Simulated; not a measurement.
# Am2Sb2, r2SCAN +U: a self-consistent calculation at fixed positions

Program: an electronic-structure code (development build), plane waves with its own PAW datasets. The cell matches entry 1008975 of the Crystallography Open Database, at 1.015 times its volume per atom.

## Input

Lengths are in Å, energies in eV and positions fractional. Keys for the starting density, mixing and convergence are left out.

```yaml
crystal:
  lattice:
    - [0.0, 6.27018214, 6.27018214]
    - [3.13509107, 0.0, 3.13509107]
    - [3.13509107, 3.13509107, 0.0]
  atoms:
    - { symbol: Am, position: [0.0, 0.0, 0.0], spin: 6.0 }
    - { symbol: Am, position: [0.5, 0.0, 0.0], spin: -6.0 }
    - { symbol: Sb, position: [0.25, 0.5, 0.5] }
    - { symbol: Sb, position: [0.75, 0.5, 0.5] }
kpoints:
  mp_grid: { grid: [3, 5, 5], shift: [0.0, 0.0, 0.0] }
magnetization:
  spin_polarized: true
scf:
  occupations: { method: fermi_dirac }
hamiltonian:
  pseudopotentials: { kind: paw }
  xc: r2scan
  hubbard: { projectors: atomic, sites: [{ species: Am, l: f, u_eff: 3.58 }] }
basis:
  ecutwfc: 500
```

## Result

- Free energy: -44242.9329 eV per cell, -11060.7332 eV per atom (its zero depends on the PAW datasets)
- Energy extrapolated to zero smearing: -44242.8851 eV per cell
- Valence electrons: 64
- k-points at the start of the run: 24
- Spin: collinear
- Total spin moment of the cell: about 0.0 μB

Electrons near each atom are the smooth valence density's integral over a sphere (radii in Å: Am 1.40, Sb 1.40). The spheres may overlap, only waves up to 11 Å⁻¹ are summed, and the values aren't ionic charges. The spin moments are the program's own, from other spheres that don't overlap.

| Atom | Electrons | Spin moment, μB |
|---|---|---|
| Am 1 | 14.49 | 6.56 |
| Am 2 | 14.49 | -6.56 |
| Sb 3 | 13.29 | 0.00 |
| Sb 4 | 13.29 | 0.00 |

Long-wave Fourier components of the smooth valence density, as the integral over the cell of the density times exp(-iG·r), in electrons:

| h k l | d, Å | Re | Im |
|---|---|---|---|
| 0 0 1 | 3.620 | 0.32 | 0.00 |
| 0 1 0 | 3.620 | 0.32 | 0.00 |
| 2 0 0 | 3.620 | 0.31 | 0.00 |
| 2 1 1 | 3.620 | 0.32 | 0.00 |
| 0 1 1 | 3.135 | 36.7 | 0.00 |
| 2 0 1 | 3.135 | 36.7 | 0.00 |
| 2 1 0 | 3.135 | 36.7 | 0.00 |
| 2 2 1 | 2.217 | 24.7 | 0.00 |
| 4 1 1 | 2.217 | 24.7 | 0.00 |
| 0 1 -1 | 2.217 | 24.7 | 0.00 |
| 2 0 -1 | 2.217 | 24.7 | 0.00 |
| 2 1 2 | 2.217 | 24.7 | 0.00 |
| 2 -1 0 | 2.217 | 24.7 | 0.00 |
| 0 1 2 | 1.891 | -2.31 | 0.00 |

This state isn't known to be the ground state. An open f shell has many self-consistent states, and a run often ends in a higher one.
